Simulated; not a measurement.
# PY, r2SCAN0: a self-consistent calculation at fixed positions

Program: an electronic-structure code (development build), plane waves with its own PAW datasets. The cell is a known structure type with other elements put in, at an estimated volume, with no exact symmetry. It was generated, and needn't be a real material.

## Input

Lengths are in Å, energies in eV and positions fractional. Keys for the starting density, mixing and convergence are left out.

```yaml
crystal:
  lattice:
    - [-0.00612807, 2.82347468, 2.83661107]
    - [2.82065889, -0.00077738, 2.83126038]
    - [2.82588595, 2.82335105, -0.00600444]
  atoms:
    - { symbol: P, position: [0.939069, 0.021399, 0.91146] }
    - { symbol: "Y", position: [0.492394, 0.443054, 0.526688] }
kpoints:
  mp_grid: { grid: [3, 3, 3], shift: [0, 0, 0] }
magnetization:
  spin_polarized: false
scf:
  occupations: { method: methfessel_paxton, width: 0.0357 }
hamiltonian:
  pseudopotentials: { kind: paw }
  xc: r2scan0
basis:
  ecutwfc: 500
```

## Result

The hybrid ran on the mesh above. Its free energy and density were then corrected to a 6×6×6 mesh, by adding the change that an r2SCAN run showed between the two meshes.

- Free energy: -4621.2940 eV per cell, -2310.6470 eV per atom (its zero depends on the PAW datasets)
- Valence electrons: 16
- k-points at the start of the run: 14
- Spin: not polarised

Electrons near each atom are the smooth valence density's integral over a sphere (radii in Å: P 1.39, Y 1.40). The spheres may overlap, only waves up to 11 Å⁻¹ are summed, and the values aren't ionic charges.

| Atom | Electrons |
|---|---|
| P 1 | 4.83 |
| Y 2 | 8.97 |

Long-wave Fourier components of the smooth valence density, as its integral over the cell times exp(-iG·r), in electrons:

| h k l | d, Å | Re | Im |
|---|---|---|---|
| 1 0 0 | 3.271 | -3.64 | 0.59 |
| 0 0 1 | 3.271 | -3.76 | 2.19 |
| 0 1 0 | 3.263 | -3.14 | -2.33 |
| 1 1 1 | 3.262 | -4.03 | 0.29 |
| 1 1 0 | 2.837 | 6.13 | 2.34 |
| 0 1 1 | 2.826 | 6.29 | 1.61 |
| 1 0 1 | 2.824 | 5.65 | 0.79 |
| 1 0 -1 | 2.006 | 3.10 | 0.56 |
| 0 1 -1 | 2.002 | 2.64 | 1.21 |
| 2 1 1 | 2.001 | 2.76 | 1.06 |
| 1 2 1 | 1.998 | 2.58 | 1.78 |
| 1 -1 0 | 1.998 | 2.87 | -0.69 |
| 1 1 2 | 1.997 | 2.84 | 0.47 |
| 1 1 -1 | 1.711 | -1.77 | -1.10 |

This state isn't known to be the ground state.
